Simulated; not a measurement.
# Ho2Au6, a composed functional: a self-consistent calculation at fixed positions

Program: an electronic-structure code (development build), plane waves with its own PAW datasets. The cell is strained, with displaced atoms. It was generated, and needn't be a real material.

## Input

Lengths are in Å, energies in eV and positions fractional. Keys for the starting density, mixing and convergence are left out.

```yaml
crystal:
  lattice:
    - [5.913022, -0.022146, -0.129167]
    - [-0.018149, 4.94217, 0.12363]
    - [-0.108419, 0.126627, 5.243778]
  atoms:
    - { symbol: Ho, position: [0.993122, 0.957925, 0.625259] }
    - { symbol: Ho, position: [0.473548, 0.509457, 0.32337] }
    - { symbol: Au, position: [0.24671, 0.016617, 0.142546] }
    - { symbol: Au, position: [0.75114, 0.025425, 0.17824] }
    - { symbol: Au, position: [0.760661, 0.525812, 0.867946] }
    - { symbol: Au, position: [0.255635, 0.507894, 0.824345] }
    - { symbol: Au, position: [0.031227, 0.496836, 0.273745] }
    - { symbol: Au, position: [0.497219, 0.014831, 0.648564] }
kpoints:
  mp_grid: { grid: [3, 4, 4], shift: [0.0, 0.0, 0.5] }
magnetization:
  spin_polarized: false
scf:
  occupations: { method: fermi_dirac }
  lower_state_search: "off"
hamiltonian:
  pseudopotentials: { kind: paw }
  xc: { exchange: { slater: 0.43, rpbe: 0.57 }, correlation: lyp }
basis:
  ecutwfc: 420
```

## Result

- Free energy: -100260.8460 eV per cell, -12532.6057 eV per atom (its zero depends on the PAW datasets)
- Energy extrapolated to zero smearing: -100260.1220 eV per cell
- Valence electrons: 156
- k-points at the start of the run: 24
- Spin: not polarised

Electrons near each atom are the smooth valence density's integral over a sphere (radii in Å: Ho 1.40, Au 1.40). The spheres may overlap, only waves up to 11 Å⁻¹ are summed, and the values aren't ionic charges.

| Atom | Electrons |
|---|---|
| Ho 1 | 19.10 |
| Ho 2 | 19.15 |
| Au 3 | 17.94 |
| Au 4 | 17.93 |
| Au 5 | 17.93 |
| Au 6 | 17.95 |
| Au 7 | 18.04 |
| Au 8 | 17.89 |

Long-wave Fourier components of the smooth valence density, as its integral over the cell times exp(-iG·r), in electrons:

| h k l | d, Å | Re | Im |
|---|---|---|---|
| 1 0 0 | 5.909 | 0.88 | -5.81 |
| 0 0 1 | 5.235 | 2.70 | -7.10 |
| 0 1 0 | 4.938 | -0.69 | 3.00 |
| 1 0 -1 | 4.003 | 4.29 | 1.78 |
| 1 0 1 | 3.839 | 1.26 | 1.78 |
| 1 -1 0 | 3.800 | 3.75 | 1.54 |
| 1 1 0 | 3.778 | 1.98 | 10.1 |
| 0 1 1 | 3.683 | -17.2 | 1.26 |
| 0 1 -1 | 3.507 | -3.87 | -6.10 |
| 1 -1 -1 | 3.175 | -14.1 | -4.55 |
| 1 1 1 | 3.079 | -8.64 | -12.4 |
| 1 1 -1 | 3.049 | -6.63 | -6.22 |
| 1 -1 1 | 2.985 | 2.13 | -3.08 |
| 2 0 0 | 2.954 | 2.28 | 3.58 |

This state isn't known to be the ground state.
